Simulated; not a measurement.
# Cr2F11Sr2Cs, PBE: a self-consistent calculation at fixed positions

Program: an electronic-structure code (development build), plane waves with its own PAW datasets. The cell is a known structure type with other elements put in, at an estimated volume. It was generated, and needn't be a real material.

## Input

Lengths are in Å, energies in eV and positions fractional. Keys for the starting density, mixing and convergence are left out.

```yaml
crystal:
  lattice:
    - [0.0, 5.926737, 0.0]
    - [5.926737, 0.0, 0.0]
    - [2.963369, 2.963369, -7.388822]
  atoms:
    - { symbol: Cr, position: [0.6258, 0.6258, 0.7484] }
    - { symbol: Cr, position: [0.3742, 0.3742, 0.2516] }
    - { symbol: F, position: [0.5865, 0.5865, 0.269] }
    - { symbol: F, position: [0.5865, 0.1445, 0.269] }
    - { symbol: F, position: [0.1445, 0.1445, 0.269] }
    - { symbol: F, position: [0.1445, 0.5865, 0.269] }
    - { symbol: F, position: [0.4135, 0.8555, 0.731] }
    - { symbol: F, position: [0.4135, 0.4135, 0.731] }
    - { symbol: F, position: [0.8555, 0.4135, 0.731] }
    - { symbol: F, position: [0.8555, 0.8555, 0.731] }
    - { symbol: F, position: [0.2485, 0.2485, 0.503] }
    - { symbol: F, position: [0.7515, 0.7515, 0.497] }
    - { symbol: F, position: [0.5, 0.5, 0.0] }
    - { symbol: Sr, position: [0.75, 0.25, 0.5] }
    - { symbol: Sr, position: [0.25, 0.75, 0.5] }
    - { symbol: Cs, position: [0.0, 0.0, 0.0] }
kpoints:
  mp_grid: { grid: [3, 3, 3], shift: [0.0, 0.0, 0.5] }
magnetization:
  spin_polarized: false
scf:
  occupations: { method: fermi_dirac }
  lower_state_search: "off"
hamiltonian:
  pseudopotentials: { kind: paw }
  xc: pbe
basis:
  ecutwfc: 420
```

## Result

- Free energy: -28423.2320 eV per cell, -1776.4520 eV per atom (its zero depends on the PAW datasets)
- Energy extrapolated to zero smearing: -28422.9645 eV per cell
- Valence electrons: 134
- k-points at the start of the run: 6
- Spin: not polarised

Electrons near each atom are the smooth valence density's integral over a sphere (radii in Å: Cr 1.40, F 0.96, Sr 1.40, Cs 1.40). The spheres may overlap, only waves up to 11 Å⁻¹ are summed, and the values aren't ionic charges.

| Atom | Electrons |
|---|---|
| Cr 1 | 15.06 |
| Cr 2 | 15.06 |
| F 3 | 6.74 |
| F 4 | 6.74 |
| F 5 | 6.74 |
| F 6 | 6.74 |
| F 7 | 6.74 |
| F 8 | 6.74 |
| F 9 | 6.74 |
| F 10 | 6.74 |
| F 11 | 6.74 |
| F 12 | 6.74 |
| F 13 | 6.77 |
| Sr 14 | 7.91 |
| Sr 15 | 7.91 |
| Cs 16 | 6.69 |

Long-wave Fourier components of the smooth valence density, as its integral over the cell times exp(-iG·r), in electrons:

| h k l | d, Å | Re | Im |
|---|---|---|---|
| 0 0 1 | 7.389 | -23.0 | 0.00 |
| 0 1 0 | 5.501 | -23.4 | 0.00 |
| 0 1 1 | 5.501 | -23.4 | 0.00 |
| 1 0 0 | 5.501 | -23.4 | 0.00 |
| 1 0 1 | 5.501 | -23.4 | 0.00 |
| 1 -1 0 | 4.191 | 34.7 | 0.00 |
| 1 1 1 | 4.191 | 34.7 | 0.00 |
| 0 1 2 | 3.788 | 20.3 | 0.00 |
| 0 1 -1 | 3.788 | 20.3 | 0.00 |
| 1 0 2 | 3.788 | 20.3 | 0.00 |
| 1 0 -1 | 3.788 | 20.3 | 0.00 |
| 0 0 2 | 3.694 | -33.9 | 0.00 |
| 1 1 2 | 3.645 | 8.99 | 0.00 |
| 1 1 0 | 3.645 | 8.99 | 0.00 |

This state isn't known to be the ground state.
